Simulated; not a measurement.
# GeTl2As2S6, r2SCAN: a self-consistent calculation at fixed positions

Program: an electronic-structure code (development build), plane waves with its own PAW datasets. The cell is a known structure type with other elements put in, then strained and with its atoms displaced. It was generated, and needn't be a real material.

## Input

Lengths are in Å, energies in eV and positions fractional. Keys for the starting density, mixing and convergence are left out.

```yaml
crystal:
  lattice:
    - [6.524673, -0.006681, -0.139636]
    - [-3.268123, 5.548971, -0.126732]
    - [-0.149753, -0.2434, 7.207351]
  atoms:
    - { symbol: Ge, position: [0.992622, 0.998044, 0.997982] }
    - { symbol: Tl, position: [0.337443, 0.669917, 0.383028] }
    - { symbol: Tl, position: [0.659587, 0.324925, 0.619453] }
    - { symbol: As, position: [0.343735, 0.681976, 0.919624] }
    - { symbol: As, position: [0.677245, 0.339046, 0.069672] }
    - { symbol: S, position: [0.215536, 0.339679, 0.767644] }
    - { symbol: S, position: [0.657409, 0.867317, 0.762916] }
    - { symbol: S, position: [0.13578, 0.802232, 0.77175] }
    - { symbol: S, position: [0.807929, 0.664783, 0.232394] }
    - { symbol: S, position: [0.339665, 0.123057, 0.235702] }
    - { symbol: S, position: [0.856679, 0.208165, 0.222389] }
kpoints:
  mp_grid: { grid: [3, 3, 3], shift: [0.5, 0.0, 0.5] }
magnetization:
  spin_polarized: false
scf:
  occupations: { method: fermi_dirac }
  lower_state_search: "off"
hamiltonian:
  pseudopotentials: { kind: paw }
  xc: r2scan
basis:
  ecutwfc: 500
```

## Result

- Free energy: -42386.5027 eV per cell, -3853.3184 eV per atom (its zero depends on the PAW datasets)
- Energy extrapolated to zero smearing: -42386.4980 eV per cell
- Valence electrons: 106
- k-points at the start of the run: 14
- Spin: not polarised

Electrons near each atom are the smooth valence density's integral over a sphere (radii in Å: Ge 1.40, Tl 1.40, As 1.40, S 1.32). The spheres may overlap, only waves up to 11 Å⁻¹ are summed, and the values aren't ionic charges.

| Atom | Electrons |
|---|---|
| Ge 1 | 12.73 |
| Tl 2 | 11.15 |
| Tl 3 | 11.16 |
| As 4 | 14.53 |
| As 5 | 14.55 |
| S 6 | 5.38 |
| S 7 | 5.41 |
| S 8 | 5.42 |
| S 9 | 5.43 |
| S 10 | 5.28 |
| S 11 | 5.50 |

Long-wave Fourier components of the smooth valence density, as its integral over the cell times exp(-iG·r), in electrons:

| h k l | d, Å | Re | Im |
|---|---|---|---|
| 0 0 1 | 7.189 | 24.1 | 1.13 |
| 1 -1 0 | 5.629 | -8.79 | -0.25 |
| 1 0 0 | 5.608 | -8.36 | 1.17 |
| 0 1 0 | 5.536 | -5.59 | 0.94 |
| 1 0 -1 | 4.583 | 2.91 | 3.28 |
| 0 1 -1 | 4.541 | 13.2 | -0.18 |
| 1 -1 -1 | 4.435 | 12.6 | -0.58 |
| 1 -1 1 | 4.429 | 1.48 | 0.47 |
| 1 0 1 | 4.276 | 14.1 | 0.32 |
| 0 1 1 | 4.246 | 2.98 | 0.88 |
| 0 0 2 | 3.595 | 5.04 | 0.79 |
| 2 -1 0 | 3.260 | 39.5 | -1.68 |
| 1 -2 0 | 3.218 | 38.9 | 0.78 |
| 1 1 0 | 3.206 | 39.1 | -1.57 |

This state isn't known to be the ground state.
